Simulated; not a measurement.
# Fe6Ga6Sc, PBE: a self-consistent calculation at fixed positions

Program: an electronic-structure code (development build), plane waves with its own PAW datasets. The cell is strained, with displaced atoms. It was generated, and needn't be a real material.

## Input

Lengths are in Å, energies in eV and positions fractional. Keys for the starting density, mixing and convergence are left out.

```yaml
crystal:
  lattice:
    - [-0.032622, -0.019076, 4.965928]
    - [4.202268, -4.342292, 2.47191]
    - [4.196077, 4.304299, -2.526818]
  atoms:
    - { symbol: Fe, position: [0.469689, 0.791683, 0.723263] }
    - { symbol: Fe, position: [0.503897, 0.238467, 0.25791] }
    - { symbol: Ga, position: [0.386908, 0.131128, 0.840694] }
    - { symbol: Ga, position: [0.672312, 0.838639, 0.167294] }
    - { symbol: Ga, position: [0.012549, 0.355801, 0.312285] }
    - { symbol: Ga, position: [0.091059, 0.619903, 0.701882] }
    - { symbol: Sc, position: [0.977796, 0.950292, 0.981973] }
    - { symbol: Ga, position: [0.275175, 0.67461, 0.331594] }
    - { symbol: Ga, position: [0.676862, 0.354277, 0.672997] }
    - { symbol: Fe, position: [0.463942, 0.914854, 0.404197] }
    - { symbol: Fe, position: [0.969894, 0.976337, 0.467963] }
    - { symbol: Fe, position: [0.459732, 0.529936, 0.023187] }
    - { symbol: Fe, position: [0.014318, 0.487732, 0.044343] }
kpoints:
  mp_grid: { grid: [4, 3, 3], shift: [0.5, 0.0, 0.0] }
magnetization:
  spin_polarized: false
scf:
  occupations: { method: fermi_dirac }
  lower_state_search: "off"
hamiltonian:
  pseudopotentials: { kind: paw }
  xc: pbe
basis:
  ecutwfc: 420
```

## Result

- Free energy: -51712.8022 eV per cell, -3977.9079 eV per atom (its zero depends on the PAW datasets)
- Energy extrapolated to zero smearing: -51712.4611 eV per cell
- Valence electrons: 185
- k-points at the start of the run: 18
- Spin: not polarised

Electrons near each atom are the smooth valence density's integral over a sphere (radii in Å: Fe 1.40, Ga 1.40, Sc 1.40). The spheres may overlap, only waves up to 11 Å⁻¹ are summed, and the values aren't ionic charges.

| Atom | Electrons |
|---|---|
| Fe 1 | 16.18 |
| Fe 2 | 16.05 |
| Ga 3 | 12.35 |
| Ga 4 | 13.00 |
| Ga 5 | 12.39 |
| Ga 6 | 12.36 |
| Sc 7 | 9.76 |
| Ga 8 | 13.11 |
| Ga 9 | 12.03 |
| Fe 10 | 16.45 |
| Fe 11 | 16.10 |
| Fe 12 | 16.10 |
| Fe 13 | 16.33 |

Long-wave Fourier components of the smooth valence density, as its integral over the cell times exp(-iG·r), in electrons:

| h k l | d, Å | Re | Im |
|---|---|---|---|
| 0 1 0 | 6.045 | -2.22 | 15.0 |
| 0 0 1 | 5.990 | 1.29 | -16.3 |
| 1 1 -1 | 4.318 | -23.2 | -0.47 |
| 0 1 -1 | 4.314 | -18.0 | -2.62 |
| 1 0 -1 | 4.299 | -3.61 | 2.89 |
| 1 0 0 | 4.289 | -18.1 | -11.3 |
| 1 1 0 | 4.250 | -1.87 | 5.41 |
| 0 1 1 | 4.199 | -31.1 | -6.45 |
| 1 1 -2 | 3.048 | 14.2 | 2.56 |
| 1 2 -1 | 3.045 | -17.0 | 15.1 |
| 1 -1 0 | 3.042 | -21.7 | 10.6 |
| 1 -1 -1 | 3.025 | -0.47 | 1.85 |
| 0 2 0 | 3.022 | 8.42 | 19.3 |
| 1 0 -2 | 3.021 | 5.32 | 6.56 |

This state isn't known to be the ground state.
